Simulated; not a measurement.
# Bi4MnS7, a composed functional: a self-consistent calculation at fixed positions

Program: an electronic-structure code (development build), plane waves with its own PAW datasets. The cell matches entry 4508260 of the Crystallography Open Database, at 1.021 times its volume per atom.

## Input

Lengths are in Å, energies in eV and positions fractional. Keys for the starting density, mixing and convergence are left out.

```yaml
crystal:
  lattice:
    - [0.0, 3.997732, 0.0]
    - [6.503112, -1.998866, 0.0]
    - [3.034238, 0.0, -11.520779]
  atoms:
    - { symbol: Bi, position: [0.12159, 0.24318, 0.07234] }
    - { symbol: Bi, position: [0.87841, 0.75682, 0.92766] }
    - { symbol: Bi, position: [0.3212, 0.6424, 0.33743] }
    - { symbol: Bi, position: [0.6788, 0.3576, 0.66257] }
    - { symbol: Mn, position: [0.0, 0.0, 0.5] }
    - { symbol: S, position: [0.969, 0.938, 0.3005] }
    - { symbol: S, position: [0.031, 0.062, 0.6995] }
    - { symbol: S, position: [0.2574, 0.5148, 0.8559] }
    - { symbol: S, position: [0.7426, 0.4852, 0.1441] }
    - { symbol: S, position: [0.351, 0.702, 0.5473] }
    - { symbol: S, position: [0.649, 0.298, 0.4527] }
    - { symbol: S, position: [0.5, 0.0, 0.0] }
kpoints:
  mp_grid: { grid: [5, 3, 2], shift: [0.0, 0.0, 0.0] }
magnetization:
  spin_polarized: false
scf:
  occupations: { method: fermi_dirac }
  lower_state_search: "off"
hamiltonian:
  pseudopotentials: { kind: paw }
  xc: { exchange: r2scan, correlation: pbe }
basis:
  ecutwfc: 500
```

## Result

- Free energy: -59885.0366 eV per cell, -4990.4197 eV per atom (its zero depends on the PAW datasets)
- Energy extrapolated to zero smearing: -59884.9124 eV per cell
- Valence electrons: 117
- k-points at the start of the run: 16
- Spin: not polarised

Electrons near each atom are the smooth valence density's integral over a sphere (radii in Å: Bi 1.40, Mn 1.40, S 1.32). The spheres may overlap, only waves up to 11 Å⁻¹ are summed, and the values aren't ionic charges.

| Atom | Electrons |
|---|---|
| Bi 1 | 12.57 |
| Bi 2 | 12.57 |
| Bi 3 | 12.56 |
| Bi 4 | 12.56 |
| Mn 5 | 13.94 |
| S 6 | 5.32 |
| S 7 | 5.32 |
| S 8 | 5.29 |
| S 9 | 5.29 |
| S 10 | 5.28 |
| S 11 | 5.28 |
| S 12 | 5.33 |

Long-wave Fourier components of the smooth valence density, as its integral over the cell times exp(-iG·r), in electrons:

| h k l | d, Å | Re | Im |
|---|---|---|---|
| 0 0 1 | 11.521 | -5.58 | 0.00 |
| 0 1 0 | 6.289 | 0.34 | 0.00 |
| 0 1 1 | 6.227 | 0.08 | 0.00 |
| 0 0 2 | 5.760 | 20.0 | 0.00 |
| 0 1 -1 | 5.009 | -10.9 | 0.00 |
| 0 1 2 | 4.917 | -13.8 | 0.00 |
| 0 0 3 | 3.840 | 9.86 | 0.00 |
| 1 0 0 | 3.810 | 16.1 | 0.00 |
| 1 -1 0 | 3.810 | 16.1 | 0.00 |
| 0 1 -2 | 3.794 | 42.6 | 0.00 |
| 0 1 3 | 3.727 | -30.9 | 0.00 |
| 1 0 1 | 3.703 | -8.69 | 0.00 |
| 1 -1 -1 | 3.703 | -8.69 | 0.00 |
| 1 0 -1 | 3.537 | 14.1 | 0.00 |

This state isn't known to be the ground state.
